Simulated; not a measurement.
# Sn2Y2Au2, a composed functional: a self-consistent calculation at fixed positions

Program: an electronic-structure code (development build), plane waves with its own PAW datasets. The cell is a crystal's, with a point defect. It was generated, and needn't be a real material.

## Input

Lengths are in Å, energies in eV and positions fractional. Keys for the starting density, mixing and convergence are left out.

```yaml
crystal:
  lattice:
    - [2.296656, 3.992059, 0.053583]
    - [-2.237793, 3.958075, 0.017035]
    - [0.058129, 0.064845, 7.408194]
  atoms:
    - { symbol: Sn, position: [0.663612, 0.677641, 0.476312] }
    - { symbol: "Y", position: [0.370858, 0.28251, 0.970813] }
    - { symbol: Sn, position: [0.004143, 0.012803, 0.247547] }
    - { symbol: "Y", position: [0.990143, 0.994804, 0.73163] }
    - { symbol: Au, position: [0.656969, 0.666504, 0.084371] }
    - { symbol: Au, position: [0.341341, 0.355053, 0.573685] }
kpoints:
  mp_grid: { grid: [5, 5, 3], shift: [0.5, 0.5, 0.5] }
magnetization:
  spin_polarized: false
scf:
  occupations: { method: fermi_dirac }
  lower_state_search: "off"
hamiltonian:
  pseudopotentials: { kind: paw }
  xc: { exchange: r2scan, correlation: pbe }
basis:
  ecutwfc: 500
```

## Result

- Free energy: -46119.8018 eV per cell, -7686.6336 eV per atom (its zero depends on the PAW datasets)
- Energy extrapolated to zero smearing: -46119.7642 eV per cell
- Valence electrons: 88
- k-points at the start of the run: 38
- Spin: not polarised

Electrons near each atom are the smooth valence density's integral over a sphere (radii in Å: Sn 1.40, Y 1.40, Au 1.40). The spheres may overlap, only waves up to 11 Å⁻¹ are summed, and the values aren't ionic charges.

| Atom | Electrons |
|---|---|
| Sn 1 | 12.37 |
| Y 2 | 9.12 |
| Sn 3 | 12.27 |
| Y 4 | 9.00 |
| Au 5 | 18.11 |
| Au 6 | 18.15 |

Long-wave Fourier components of the smooth valence density, as the integral over the cell of the density times exp(-iG·r), in electrons:

| h k l | d, Å | Re | Im |
|---|---|---|---|
| 0 0 1 | 7.407 | -4.58 | -4.32 |
| 1 1 0 | 3.974 | -3.69 | -2.51 |
| 1 0 0 | 3.963 | -8.72 | 3.70 |
| 0 1 0 | 3.913 | -4.90 | 2.81 |
| 0 0 2 | 3.703 | 14.4 | -19.8 |
| 1 1 1 | 3.528 | -15.6 | -11.0 |
| 1 0 1 | 3.527 | 12.0 | 4.52 |
| 1 1 -1 | 3.477 | 14.8 | -6.86 |
| 0 1 -1 | 3.467 | -8.07 | 8.22 |
| 1 0 -1 | 3.462 | -11.8 | 10.0 |
| 0 1 1 | 3.453 | 15.4 | 2.02 |
| 1 0 2 | 2.737 | -25.2 | 8.10 |
| 1 1 2 | 2.733 | -22.4 | 2.78 |
| 0 1 -2 | 2.697 | -23.1 | -5.04 |

This state isn't known to be the ground state.
